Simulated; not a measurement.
# Mg4O8H8Na, r2SCAN: a self-consistent calculation at fixed positions

Program: an electronic-structure code (development build), plane waves with its own PAW datasets. The cell is a crystal's, with a point defect. It was generated, and needn't be a real material.

## Input

Lengths are in Å, energies in eV and positions fractional. Keys for the starting density, mixing and convergence are left out.

```yaml
crystal:
  lattice:
    - [5.06981, 3.034936, 0.104229]
    - [-3.199711, 5.757821, -0.09976]
    - [0.116977, -0.019901, 5.013949]
  atoms:
    - { symbol: Mg, position: [0.992223, 0.987473, 0.98174] }
    - { symbol: Mg, position: [0.990967, 0.495803, 0.023635] }
    - { symbol: Mg, position: [0.498577, 0.239187, 0.998563] }
    - { symbol: Mg, position: [0.492548, 0.745143, 0.010714] }
    - { symbol: O, position: [0.184574, 0.233414, 0.804326] }
    - { symbol: O, position: [0.20951, 0.734722, 0.761586] }
    - { symbol: O, position: [0.659309, 0.99251, 0.781253] }
    - { symbol: O, position: [0.690081, 0.491773, 0.783899] }
    - { symbol: O, position: [0.351476, 0.500298, 0.211656] }
    - { symbol: O, position: [0.343863, 0.011173, 0.20996] }
    - { symbol: O, position: [0.834832, 0.250924, 0.197033] }
    - { symbol: O, position: [0.85046, 0.757586, 0.228687] }
    - { symbol: H, position: [0.191688, 0.24009, 0.602057] }
    - { symbol: H, position: [0.189853, 0.724626, 0.602497] }
    - { symbol: H, position: [0.682449, 0.486706, 0.568837] }
    - { symbol: H, position: [0.692293, 0.986364, 0.59367] }
    - { symbol: H, position: [0.341956, 0.011029, 0.409689] }
    - { symbol: H, position: [0.335037, 0.517618, 0.421004] }
    - { symbol: H, position: [0.781254, 0.275576, 0.438901] }
    - { symbol: H, position: [0.800059, 0.776541, 0.407964] }
    - { symbol: Na, position: [0.968419, 0.518116, 0.49031] }
kpoints:
  mp_grid: { grid: [3, 3, 4], shift: [0.0, 0.0, 0.5] }
magnetization:
  spin_polarized: false
scf:
  occupations: { method: fermi_dirac, width: 0.0121 }
  lower_state_search: "off"
hamiltonian:
  pseudopotentials: { kind: paw }
  xc: r2scan
basis:
  ecutwfc: 500
```

## Result

- Free energy: -13880.0654 eV per cell, -660.9555 eV per atom (its zero depends on the PAW datasets)
- Energy extrapolated to zero smearing: -13880.0653 eV per cell
- Valence electrons: 105
- k-points at the start of the run: 18
- Spin: not polarised

Electrons near each atom are the smooth valence density's integral over a sphere (radii in Å: Mg 1.40, O 0.95, H 0.66, Na 1.40). The spheres may overlap, only waves up to 11 Å⁻¹ are summed, and the values aren't ionic charges.

| Atom | Electrons |
|---|---|
| Mg 1 | 9.02 |
| Mg 2 | 9.21 |
| Mg 3 | 9.27 |
| Mg 4 | 9.14 |
| O 5 | 5.83 |
| O 6 | 6.03 |
| O 7 | 5.89 |
| O 8 | 5.78 |
| O 9 | 5.80 |
| O 10 | 5.85 |
| O 11 | 5.70 |
| O 12 | 5.93 |
| H 13 | 0.95 |
| H 14 | 1.59 |
| H 15 | 0.86 |
| H 16 | 1.10 |
| H 17 | 0.97 |
| H 18 | 0.87 |
| H 19 | 0.64 |
| H 20 | 1.14 |
| Na 21 | 8.81 |

Long-wave Fourier components of the smooth valence density, as the integral over the cell of the density times exp(-iG·r), in electrons:

| h k l | d, Å | Re | Im |
|---|---|---|---|
| 0 1 0 | 6.581 | -7.59 | 0.88 |
| 1 0 0 | 5.903 | 5.56 | 1.80 |
| 0 0 1 | 5.010 | 30.5 | -0.92 |
| 1 1 0 | 4.468 | -7.63 | -0.85 |
| 1 -1 0 | 4.324 | -8.67 | -3.04 |
| 0 1 -1 | 4.047 | 7.68 | -5.19 |
| 0 1 1 | 3.928 | 8.09 | -0.48 |
| 1 0 1 | 3.890 | -6.39 | -2.60 |
| 1 0 -1 | 3.752 | -8.04 | -0.35 |
| 1 -1 1 | 3.353 | 5.73 | 2.78 |
| 1 1 1 | 3.345 | 7.14 | 1.67 |
| 1 1 -1 | 3.324 | 5.40 | -2.38 |
| 0 2 0 | 3.291 | 6.80 | -2.51 |
| 1 -1 -1 | 3.199 | 7.04 | 1.90 |

This state isn't known to be the ground state.
